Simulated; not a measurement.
# SmS, PBE: a self-consistent calculation at fixed positions

Program: an electronic-structure code (development build), plane waves with its own PAW datasets. The cell matches entry 1538686 of the Crystallography Open Database, at 1.064 times its volume per atom.

## Input

Lengths are in Å, energies in eV and positions fractional. Keys for the starting density, mixing and convergence are left out.

```yaml
crystal:
  lattice:
    - [0.0, 3.001244, 3.001244]
    - [3.001244, 0.0, 3.001244]
    - [3.001244, 3.001244, 0.0]
  atoms:
    - { symbol: Sm, position: [0.5, 0.5, 0.5] }
    - { symbol: S, position: [0.0, 0.0, 0.0] }
kpoints:
  mp_grid: { grid: [5, 5, 5], shift: [0.0, 0.0, 0.0] }
magnetization:
  spin_polarized: false
scf:
  occupations: { method: fermi_dirac }
  lower_state_search: "off"
hamiltonian:
  pseudopotentials: { kind: paw }
  xc: pbe
basis:
  ecutwfc: 420
```

## Result

- Free energy: -9146.2450 eV per cell, -4573.1225 eV per atom (its zero depends on the PAW datasets)
- Energy extrapolated to zero smearing: -9145.8273 eV per cell
- Valence electrons: 22
- k-points at the start of the run: 10
- Spin: not polarised

Electrons near each atom are the smooth valence density's integral over a sphere (radii in Å: Sm 1.40, S 1.32). The spheres may overlap, only waves up to 11 Å⁻¹ are summed, and the values aren't ionic charges.

| Atom | Electrons |
|---|---|
| Sm 1 | 13.64 |
| S 2 | 5.33 |

Long-wave Fourier components of the smooth valence density, as its integral over the cell times exp(-iG·r), in electrons:

| h k l | d, Å | Re | Im |
|---|---|---|---|
| 0 0 1 | 3.466 | -6.53 | 0.00 |
| 0 1 0 | 3.466 | -6.53 | 0.00 |
| 1 0 0 | 3.466 | -6.53 | 0.00 |
| 1 1 1 | 3.466 | -6.53 | 0.00 |
| 0 1 1 | 3.001 | 11.4 | 0.00 |
| 1 0 1 | 3.001 | 11.4 | 0.00 |
| 1 1 0 | 3.001 | 11.4 | 0.00 |
| 0 1 -1 | 2.122 | 6.72 | 0.00 |
| 1 0 -1 | 2.122 | 6.72 | 0.00 |
| 1 1 2 | 2.122 | 6.72 | 0.00 |
| 1 2 1 | 2.122 | 6.72 | 0.00 |
| 1 -1 0 | 2.122 | 6.72 | 0.00 |
| 2 1 1 | 2.122 | 6.72 | 0.00 |
| 0 1 2 | 1.810 | -3.89 | 0.00 |

This state isn't known to be the ground state.
